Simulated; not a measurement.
# Tm2O8N2, PBE: a self-consistent calculation at fixed positions

Program: an electronic-structure code (development build), plane waves with its own PAW datasets. The cell is a known structure type with other elements put in, then strained and with its atoms displaced. It was generated, and needn't be a real material.

## Input

Lengths are in Å, energies in eV and positions fractional. Keys for the starting density, mixing and convergence are left out.

```yaml
crystal:
  lattice:
    - [-3.413233, 3.523054, 3.079917]
    - [3.351011, -3.374498, 2.84012]
    - [3.500989, 3.462255, -2.910908]
  atoms:
    - { symbol: Tm, position: [0.865543, 0.101894, 0.736142] }
    - { symbol: Tm, position: [0.135861, 0.895446, 0.24078] }
    - { symbol: O, position: [0.621292, 0.191864, 0.420098] }
    - { symbol: O, position: [0.211823, 0.266352, 0.562326] }
    - { symbol: O, position: [0.254721, 0.176677, 0.074454] }
    - { symbol: O, position: [0.219947, 0.637048, 0.94258] }
    - { symbol: O, position: [0.360144, 0.816301, 0.57196] }
    - { symbol: O, position: [0.816942, 0.375863, 0.061395] }
    - { symbol: O, position: [0.750736, 0.839702, 0.978486] }
    - { symbol: O, position: [0.789404, 0.741621, 0.450754] }
    - { symbol: "N", position: [0.624977, 0.373686, 0.230413] }
    - { symbol: "N", position: [0.358251, 0.616663, 0.76031] }
kpoints:
  mp_grid: { grid: [4, 4, 4], shift: [0.0, 0.5, 0.5] }
magnetization:
  spin_polarized: false
scf:
  occupations: { method: fermi_dirac }
  lower_state_search: "off"
hamiltonian:
  pseudopotentials: { kind: paw }
  xc: pbe
basis:
  ecutwfc: 420
```

## Result

- Free energy: -31116.5853 eV per cell, -2593.0488 eV per atom (its zero depends on the PAW datasets)
- Energy extrapolated to zero smearing: -31116.1533 eV per cell
- Valence electrons: 104
- k-points at the start of the run: 32
- Spin: not polarised

Electrons near each atom are the smooth valence density's integral over a sphere (radii in Å: Tm 1.40, O 0.95, N 1.02). The spheres may overlap, only waves up to 11 Å⁻¹ are summed, and the values aren't ionic charges.

| Atom | Electrons |
|---|---|
| Tm 1 | 21.10 |
| Tm 2 | 21.28 |
| O 3 | 5.53 |
| O 4 | 5.55 |
| O 5 | 5.58 |
| O 6 | 5.64 |
| O 7 | 5.48 |
| O 8 | 5.51 |
| O 9 | 5.48 |
| O 10 | 5.55 |
| N 11 | 4.48 |
| N 12 | 4.64 |

Long-wave Fourier components of the smooth valence density, as its integral over the cell times exp(-iG·r), in electrons:

| h k l | d, Å | Re | Im |
|---|---|---|---|
| 0 0 1 | 4.953 | 0.65 | -1.70 |
| 1 -1 0 | 4.825 | 2.41 | 0.37 |
| 1 0 0 | 4.626 | 18.1 | -1.13 |
| 1 0 -1 | 4.525 | 20.8 | -1.83 |
| 0 1 0 | 4.429 | 25.4 | 0.04 |
| 0 1 -1 | 4.405 | -16.3 | 2.32 |
| 1 -1 1 | 3.489 | -46.4 | -1.50 |
| 1 -1 -1 | 3.425 | 44.2 | -0.59 |
| 1 1 -1 | 2.957 | 7.98 | -1.92 |
| 1 0 1 | 2.816 | -7.81 | -0.83 |
| 2 -1 0 | 2.791 | -8.23 | 1.51 |
| 0 1 1 | 2.753 | 4.96 | 0.97 |
| 2 -1 -1 | 2.752 | 9.14 | -4.15 |
| 1 0 -2 | 2.748 | -8.06 | 5.31 |

This state isn't known to be the ground state.
